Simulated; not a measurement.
# Th2Se2, PBE: a self-consistent calculation at fixed positions

Program: an electronic-structure code (development build), plane waves with its own PAW datasets. The cell is a known structure type with other elements put in, then strained and with its atoms displaced. It was generated, and needn't be a real material.

## Input

Lengths are in Å, energies in eV and positions fractional. Keys for the starting density, mixing and convergence are left out.

```yaml
crystal:
  lattice:
    - [4.018417, 0.005174, -0.013726]
    - [-2.004728, 3.445999, -0.02939]
    - [-0.023992, -0.073169, 6.946639]
  atoms:
    - { symbol: Th, position: [0.032129, 0.033003, 0.938568] }
    - { symbol: Th, position: [0.988256, 0.00109, 0.431927] }
    - { symbol: Se, position: [0.22565, 0.59251, 0.160582] }
    - { symbol: Se, position: [0.728655, 0.335421, 0.702855] }
kpoints:
  mp_grid: { grid: [5, 5, 3], shift: [0.5, 0.0, 0.5] }
magnetization:
  spin_polarized: false
scf:
  occupations: { method: fermi_dirac }
  lower_state_search: "off"
hamiltonian:
  pseudopotentials: { kind: paw }
  xc: pbe
basis:
  ecutwfc: 420
```

## Result

- Free energy: -37408.6399 eV per cell, -9352.1600 eV per atom (its zero depends on the PAW datasets)
- Energy extrapolated to zero smearing: -37408.5764 eV per cell
- Valence electrons: 56
- k-points at the start of the run: 38
- Spin: not polarised

Electrons near each atom are the smooth valence density's integral over a sphere (radii in Å: Th 1.40, Se 1.40). The spheres may overlap, only waves up to 11 Å⁻¹ are summed, and the values aren't ionic charges.

| Atom | Electrons |
|---|---|
| Th 1 | 8.93 |
| Th 2 | 8.70 |
| Se 3 | 15.57 |
| Se 4 | 15.42 |

Long-wave Fourier components of the smooth valence density, as the integral over the cell of the density times exp(-iG·r), in electrons:

| h k l | d, Å | Re | Im |
|---|---|---|---|
| 0 0 1 | 6.945 | 3.73 | 1.26 |
| 1 0 0 | 3.476 | 10.3 | -0.65 |
| 0 0 2 | 3.473 | -8.17 | -10.1 |
| 1 -1 0 | 3.468 | -7.25 | 1.89 |
| 0 1 0 | 3.448 | -6.11 | -4.80 |
| 1 0 -1 | 3.129 | 21.0 | -7.18 |
| 0 1 -1 | 3.115 | -17.9 | 2.99 |
| 1 -1 1 | 3.109 | 12.4 | 3.98 |
| 1 -1 -1 | 3.097 | -15.0 | 8.31 |
| 1 0 1 | 3.088 | -18.0 | -13.2 |
| 0 1 1 | 3.063 | 11.2 | 7.49 |
| 1 0 -2 | 2.477 | 6.69 | -6.78 |
| 0 1 -2 | 2.473 | 10.1 | -9.02 |
| 1 -1 2 | 2.460 | 14.9 | 15.1 |

This state isn't known to be the ground state.
